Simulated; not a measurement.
# Ga2Na2Sb4K4, PBE: a self-consistent calculation at fixed positions

Program: an electronic-structure code (development build), plane waves with its own PAW datasets. The cell is a known structure type with other elements put in, then strained and with its atoms displaced. It was generated, and needn't be a real material.

## Input

Lengths are in Å, energies in eV and positions fractional. Keys for the starting density, mixing and convergence are left out.

```yaml
crystal:
  lattice:
    - [-0.058839, -0.108493, 6.804391]
    - [7.187377, -0.092262, -0.060267]
    - [3.521647, 7.628517, -3.554535]
  atoms:
    - { symbol: Ga, position: [0.757558, 0.501733, 0.000189] }
    - { symbol: Ga, position: [0.247966, 0.487486, 0.001741] }
    - { symbol: Na, position: [0.235785, 0.010894, 0.996446] }
    - { symbol: Na, position: [0.748243, 0.993138, 0.992165] }
    - { symbol: Sb, position: [0.599407, 0.616784, 0.191285] }
    - { symbol: Sb, position: [0.401924, 0.400114, 0.797685] }
    - { symbol: Sb, position: [0.911772, 0.791652, 0.807327] }
    - { symbol: Sb, position: [0.101462, 0.201636, 0.186286] }
    - { symbol: K, position: [0.83261, 0.411418, 0.647854] }
    - { symbol: K, position: [0.185088, 0.567857, 0.344741] }
    - { symbol: K, position: [0.67524, 0.069715, 0.344611] }
    - { symbol: K, position: [0.316833, 0.93333, 0.649425] }
kpoints:
  mp_grid: { grid: [3, 3, 3], shift: [0.0, 0.5, 0.5] }
magnetization:
  spin_polarized: false
scf:
  occupations: { method: fermi_dirac }
  lower_state_search: "off"
hamiltonian:
  pseudopotentials: { kind: paw }
  xc: pbe
basis:
  ecutwfc: 420
```

## Result

- Free energy: -42632.8286 eV per cell, -3552.7357 eV per atom (its zero depends on the PAW datasets)
- Energy extrapolated to zero smearing: -42632.8230 eV per cell
- Valence electrons: 140
- k-points at the start of the run: 14
- Spin: not polarised

Electrons near each atom are the smooth valence density's integral over a sphere (radii in Å: Ga 1.40, Na 1.40, Sb 1.40, K 1.40). The spheres may overlap, only waves up to 11 Å⁻¹ are summed, and the values aren't ionic charges.

| Atom | Electrons |
|---|---|
| Ga 1 | 12.00 |
| Ga 2 | 12.04 |
| Na 3 | 8.35 |
| Na 4 | 8.34 |
| Sb 5 | 13.21 |
| Sb 6 | 13.22 |
| Sb 7 | 13.25 |
| Sb 8 | 13.28 |
| K 9 | 7.85 |
| K 10 | 7.85 |
| K 11 | 7.84 |
| K 12 | 7.84 |

Long-wave Fourier components of the smooth valence density, as the integral over the cell of the density times exp(-iG·r), in electrons:

| h k l | d, Å | Re | Im |
|---|---|---|---|
| 0 0 1 | 7.615 | 41.9 | 0.60 |
| 0 1 0 | 6.566 | -20.0 | -0.74 |
| 0 1 1 | 6.432 | -18.6 | -0.22 |
| 1 0 -1 | 6.286 | 1.62 | -1.12 |
| 1 0 0 | 6.137 | 1.92 | -1.33 |
| 1 -1 -1 | 4.983 | -0.08 | 0.72 |
| 1 1 0 | 4.896 | -2.82 | -0.25 |
| 0 1 -1 | 4.199 | -3.18 | 0.23 |
| 1 1 -1 | 4.198 | 17.2 | -2.63 |
| 1 -1 -2 | 4.180 | -17.8 | 0.91 |
| 1 -1 0 | 4.160 | 21.4 | 0.98 |
| 1 0 -2 | 4.133 | 3.36 | 1.04 |
| 0 1 2 | 4.095 | -3.68 | -0.56 |
| 1 1 1 | 4.043 | -21.8 | 1.06 |

This state isn't known to be the ground state.
